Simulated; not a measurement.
# Sr4Mg4Re6, r2SCAN: a self-consistent calculation at fixed positions

Program: an electronic-structure code (development build), plane waves with its own PAW datasets. The cell is a known structure type with other elements put in, at an estimated volume. It was generated, and needn't be a real material.

## Input

Lengths are in Å, energies in eV and positions fractional. Keys for the starting density, mixing and convergence are left out.

```yaml
crystal:
  lattice:
    - [0.0, 4.110518, 0.0]
    - [7.79339, -2.055259, 0.0]
    - [-0.993508, 2.055259, -9.26674]
  atoms:
    - { symbol: Sr, position: [0.26694, 0.86979, 0.33591] }
    - { symbol: Sr, position: [0.73306, 0.13021, 0.66409] }
    - { symbol: Sr, position: [0.39248, 0.73675, 0.95179] }
    - { symbol: Sr, position: [0.60752, 0.26325, 0.04821] }
    - { symbol: Mg, position: [0.03802, 0.76172, 0.68568] }
    - { symbol: Mg, position: [0.96198, 0.23828, 0.31432] }
    - { symbol: Mg, position: [0.4113, 0.4737, 0.6511] }
    - { symbol: Mg, position: [0.5887, 0.5263, 0.3489] }
    - { symbol: Re, position: [0.07517, 0.02567, 0.87533] }
    - { symbol: Re, position: [0.92483, 0.97433, 0.12467] }
    - { symbol: Re, position: [0.15194, 0.50662, 0.20274] }
    - { symbol: Re, position: [0.84806, 0.49338, 0.79726] }
    - { symbol: Re, position: [0.3892, 0.23654, 0.45814] }
    - { symbol: Re, position: [0.6108, 0.76346, 0.54186] }
kpoints:
  mp_grid: { grid: [5, 3, 2], shift: [0.0, 0.5, 0.0] }
magnetization:
  spin_polarized: false
scf:
  occupations: { method: fermi_dirac }
  lower_state_search: "off"
hamiltonian:
  pseudopotentials: { kind: paw }
  xc: r2scan
basis:
  ecutwfc: 500
```

## Result

- Free energy: -87183.1158 eV per cell, -6227.3654 eV per atom (its zero depends on the PAW datasets)
- Energy extrapolated to zero smearing: -87182.7268 eV per cell
- Valence electrons: 170
- k-points at the start of the run: 16
- Spin: not polarised

Electrons near each atom are the smooth valence density's integral over a sphere (radii in Å: Sr 1.40, Mg 1.40, Re 1.40). The spheres may overlap, only waves up to 11 Å⁻¹ are summed, and the values aren't ionic charges.

| Atom | Electrons |
|---|---|
| Sr 1 | 8.33 |
| Sr 2 | 8.33 |
| Sr 3 | 8.25 |
| Sr 4 | 8.25 |
| Mg 5 | 9.76 |
| Mg 6 | 9.76 |
| Mg 7 | 9.72 |
| Mg 8 | 9.72 |
| Re 9 | 13.69 |
| Re 10 | 13.69 |
| Re 11 | 13.67 |
| Re 12 | 13.67 |
| Re 13 | 13.75 |
| Re 14 | 13.75 |

Long-wave Fourier components of the smooth valence density, as its integral over the cell times exp(-iG·r), in electrons:

| h k l | d, Å | Re | Im |
|---|---|---|---|
| 0 0 1 | 9.267 | -9.68 | 0.00 |
| 0 1 0 | 7.749 | -4.77 | 0.00 |
| 0 1 -1 | 6.283 | 23.1 | 0.00 |
| 0 1 1 | 5.655 | -0.32 | 0.00 |
| 0 0 2 | 4.633 | -11.1 | 0.00 |
| 0 1 -2 | 4.178 | 10.8 | 0.00 |
| 1 0 0 | 3.907 | 5.71 | 0.00 |
| 1 -1 1 | 3.907 | 5.71 | 0.00 |
| 0 2 0 | 3.874 | 6.37 | 0.00 |
| 1 0 1 | 3.863 | 14.5 | 0.00 |
| 1 -1 0 | 3.863 | 14.5 | 0.00 |
| 0 1 2 | 3.802 | 26.9 | 0.00 |
| 0 2 -1 | 3.719 | 19.3 | 0.00 |
| 0 2 1 | 3.446 | 29.4 | 0.00 |

This state isn't known to be the ground state.
